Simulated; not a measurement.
# Hg2Pd2, PBE: a self-consistent calculation at fixed positions

Program: an electronic-structure code (development build), plane waves with its own PAW datasets. The cell is disordered. It was generated, and needn't be a real material.

## Input

Lengths are in Å, energies in eV and positions fractional. Keys for the starting density, mixing and convergence are left out.

```yaml
crystal:
  lattice:
    - [4.38512, -0.572862, -0.529667]
    - [0.818084, 4.090527, -0.384762]
    - [-0.025152, 0.129546, 3.715401]
  atoms:
    - { symbol: Hg, position: [0.384582, 0.205525, 0.615031] }
    - { symbol: Pd, position: [0.910729, 0.940161, 0.763544] }
    - { symbol: Pd, position: [0.350435, 0.684251, 0.19442] }
    - { symbol: Hg, position: [0.87443, 0.400152, 0.312088] }
kpoints:
  mp_grid: { grid: [4, 4, 5], shift: [0.0, 0.0, 0.5] }
magnetization:
  spin_polarized: false
scf:
  occupations: { method: fermi_dirac }
  lower_state_search: "off"
hamiltonian:
  pseudopotentials: { kind: paw }
  xc: pbe
basis:
  ecutwfc: 420
```

## Result

- Free energy: -41570.9862 eV per cell, -10392.7466 eV per atom (its zero depends on the PAW datasets)
- Energy extrapolated to zero smearing: -41570.9621 eV per cell
- Valence electrons: 76
- k-points at the start of the run: 42
- Spin: not polarised

Electrons near each atom are the smooth valence density's integral over a sphere (radii in Å: Hg 1.40, Pd 1.40). The spheres may overlap, only waves up to 11 Å⁻¹ are summed, and the values aren't ionic charges.

| Atom | Electrons |
|---|---|
| Hg 1 | 18.96 |
| Pd 2 | 17.48 |
| Pd 3 | 17.48 |
| Hg 4 | 18.94 |

Long-wave Fourier components of the smooth valence density, as its integral over the cell times exp(-iG·r), in electrons:

| h k l | d, Å | Re | Im |
|---|---|---|---|
| 1 0 0 | 4.405 | 3.05 | -3.28 |
| 0 1 0 | 4.171 | -0.70 | -5.59 |
| 0 0 1 | 3.682 | -10.6 | -3.04 |
| 1 1 0 | 3.142 | 6.06 | 1.28 |
| 1 0 -1 | 3.018 | 3.54 | -1.86 |
| 1 -1 0 | 2.927 | -1.28 | -0.95 |
| 0 1 -1 | 2.831 | -6.07 | -10.5 |
| 0 1 1 | 2.695 | 6.83 | 38.7 |
| 1 0 1 | 2.665 | 0.60 | 2.01 |
| 1 1 -1 | 2.556 | 35.0 | 7.40 |
| 1 -1 -1 | 2.348 | -10.4 | -14.9 |
| 1 1 1 | 2.253 | -10.7 | -6.95 |
| 1 -1 1 | 2.239 | 9.24 | 32.9 |
| 2 0 0 | 2.203 | 2.11 | 33.5 |

This state isn't known to be the ground state.
